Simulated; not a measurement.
# Ir3Al3Sr3, HSE06: a self-consistent calculation at fixed positions

Program: an electronic-structure code (development build), plane waves with its own PAW datasets. The cell is a known structure type with other elements put in, then strained and with its atoms displaced. It was generated, and needn't be a real material.

## Input

Lengths are in Å, energies in eV and positions fractional. Keys for the starting density, mixing and convergence are left out.

```yaml
crystal:
  lattice:
    - [7.335946, 0.12529, 0.195778]
    - [-3.559469, 6.258912, -0.256181]
    - [0.112795, -0.105306, 4.094214]
  atoms:
    - { symbol: Ir, position: [0.970202, 0.985826, 0.620951] }
    - { symbol: Al, position: [0.317628, 0.991241, 0.964967] }
    - { symbol: Al, position: [0.755817, 0.740438, 0.05764] }
    - { symbol: Al, position: [0.978074, 0.278862, 0.03824] }
    - { symbol: Ir, position: [0.346506, 0.631859, 0.049822] }
    - { symbol: Ir, position: [0.711024, 0.432416, 0.046705] }
    - { symbol: Sr, position: [0.577639, 0.025822, 0.541468] }
    - { symbol: Sr, position: [0.435506, 0.456914, 0.506311] }
    - { symbol: Sr, position: [0.954781, 0.570474, 0.554847] }
kpoints:
  mp_grid: { grid: [2, 2, 3], shift: [0, 0, 0] }
magnetization:
  spin_polarized: false
scf:
  occupations: { method: fermi_dirac }
hamiltonian:
  pseudopotentials: { kind: paw }
  xc: hse06
basis:
  ecutwfc: 420
```

## Result

The hybrid ran on the mesh above. Its free energy and density were then corrected to a 3×3×5 mesh, by adding the change that a PBE run showed between the two meshes.

- Free energy: -48062.3862 eV per cell, -5340.2651 eV per atom (its zero depends on the PAW datasets)
- Valence electrons: 90
- k-points at the start of the run: 8
- Spin: not polarised

Electrons near each atom are the smooth valence density's integral over a sphere (radii in Å: Ir 1.40, Al 1.40, Sr 1.40). The spheres may overlap, only waves up to 11 Å⁻¹ are summed, and the values aren't ionic charges.

| Atom | Electrons |
|---|---|
| Ir 1 | 15.91 |
| Al 2 | 1.96 |
| Al 3 | 2.92 |
| Al 4 | 2.05 |
| Ir 5 | 16.09 |
| Ir 6 | 16.49 |
| Sr 7 | 8.25 |
| Sr 8 | 8.40 |
| Sr 9 | 8.46 |

Long-wave Fourier components of the smooth valence density, as its integral over the cell times exp(-iG·r), in electrons:

| h k l | d, Å | Re | Im |
|---|---|---|---|
| 1 0 0 | 6.438 | -2.97 | 8.48 |
| 0 1 0 | 6.312 | -14.5 | 6.47 |
| 1 -1 0 | 6.238 | 3.80 | -0.42 |
| 0 0 1 | 4.086 | 0.44 | 4.75 |
| 1 1 0 | 3.708 | 23.6 | 1.63 |
| 2 -1 0 | 3.662 | 29.4 | -9.71 |
| 1 -2 0 | 3.593 | 18.2 | 8.85 |
| 1 -1 1 | 3.538 | -8.65 | 6.48 |
| 0 1 -1 | 3.514 | -20.6 | -10.2 |
| 1 0 1 | 3.485 | -13.5 | 9.29 |
| 1 0 -1 | 3.415 | -9.91 | -11.8 |
| 0 1 1 | 3.351 | -19.7 | 15.5 |
| 1 -1 -1 | 3.309 | -9.08 | -6.39 |
| 2 0 0 | 3.219 | 6.74 | 11.9 |

This state isn't known to be the ground state.
